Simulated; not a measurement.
# Ti6Gd6Si6, PBEsol: a self-consistent calculation at fixed positions

Program: an electronic-structure code (development build), plane waves with its own PAW datasets. The cell is a slab in vacuum. It was generated, and needn't be a real material.

## Input

Lengths are in Å, energies in eV and positions fractional. Keys for the starting density, mixing and convergence are left out.

```yaml
crystal:
  lattice:
    - [4.107834, 0.0, 0.0]
    - [0.124893, 4.032364, 0.0]
    - [0.0, 0.0, 37.45653745]
  atoms:
    - { symbol: Ti, position: [0.732866, 0.270908, 0.29857738] }
    - { symbol: Ti, position: [0.794739, 0.290185, 0.50002962] }
    - { symbol: Ti, position: [0.754927, 0.362787, 0.70196282] }
    - { symbol: Ti, position: [0.250582, 0.688889, 0.29510719] }
    - { symbol: Ti, position: [0.231248, 0.814075, 0.49895364] }
    - { symbol: Ti, position: [0.258007, 0.844852, 0.69901161] }
    - { symbol: Gd, position: [0.211266, 0.284486, 0.22692968] }
    - { symbol: Gd, position: [0.240858, 0.301083, 0.43201567] }
    - { symbol: Gd, position: [0.241944, 0.337392, 0.6342707] }
    - { symbol: Gd, position: [0.767243, 0.773828, 0.36663288] }
    - { symbol: Gd, position: [0.727376, 0.798208, 0.56926012] }
    - { symbol: Gd, position: [0.786312, 0.841878, 0.77307032] }
    - { symbol: Si, position: [0.272078, 0.293109, 0.34674273] }
    - { symbol: Si, position: [0.247752, 0.343585, 0.54827365] }
    - { symbol: Si, position: [0.25141, 0.359798, 0.7517974] }
    - { symbol: Si, position: [0.761751, 0.745912, 0.24861637] }
    - { symbol: Si, position: [0.778064, 0.800015, 0.44731191] }
    - { symbol: Si, position: [0.750231, 0.845189, 0.65637116] }
kpoints:
  mp_grid: { grid: [5, 5, 1], shift: [0.5, 0.5, 0.0] }
magnetization:
  spin_polarized: false
scf:
  occupations: { method: fermi_dirac }
  lower_state_search: "off"
hamiltonian:
  pseudopotentials: { kind: paw }
  xc: pbesol
efield:
  axis: 3
  dipole_correction: true
basis:
  ecutwfc: 420
```

## Result

- Free energy: -73906.9599 eV per cell, -4105.9422 eV per atom (its zero depends on the PAW datasets)
- Energy extrapolated to zero smearing: -73904.2980 eV per cell
- Valence electrons: 204
- k-points at the start of the run: 13
- Spin: not polarised

Electrons near each atom are the smooth valence density's integral over a sphere (radii in Å: Ti 1.40, Gd 1.40, Si 1.40). The spheres may overlap, only waves up to 11 Å⁻¹ are summed, and the values aren't ionic charges.

| Atom | Electrons |
|---|---|
| Ti 1 | 10.93 |
| Ti 2 | 10.91 |
| Ti 3 | 10.92 |
| Ti 4 | 10.98 |
| Ti 5 | 10.92 |
| Ti 6 | 10.94 |
| Gd 7 | 15.91 |
| Gd 8 | 15.93 |
| Gd 9 | 15.91 |
| Gd 10 | 15.89 |
| Gd 11 | 15.89 |
| Gd 12 | 15.87 |
| Si 13 | 3.44 |
| Si 14 | 3.42 |
| Si 15 | 3.33 |
| Si 16 | 3.40 |
| Si 17 | 3.41 |
| Si 18 | 3.51 |

Long-wave Fourier components of the smooth valence density, as its integral over the cell times exp(-iG·r), in electrons:

| h k l | d, Å | Re | Im |
|---|---|---|---|
| 0 0 1 | 37.456 | -101 | -0.06 |
| 0 0 2 | 18.728 | -34.4 | -0.41 |
| 0 0 3 | 12.486 | 20.3 | 0.17 |
| 0 0 4 | 9.364 | 32.9 | 1.58 |
| 0 0 5 | 7.491 | -11.0 | -2.73 |
| 0 0 6 | 6.243 | -7.88 | 0.92 |
| 0 0 7 | 5.351 | -10.8 | 2.01 |
| 0 0 8 | 4.682 | 1.78 | -1.74 |
| 0 0 9 | 4.162 | 13.3 | -1.94 |
| 1 0 0 | 4.106 | 9.81 | -0.54 |
| 1 0 1 | 4.081 | -17.5 | -0.61 |
| 1 0 -1 | 4.081 | 11.5 | 1.60 |
| 0 1 0 | 4.032 | -6.30 | 0.10 |
| 1 0 2 | 4.011 | -13.9 | 1.65 |

This state isn't known to be the ground state.
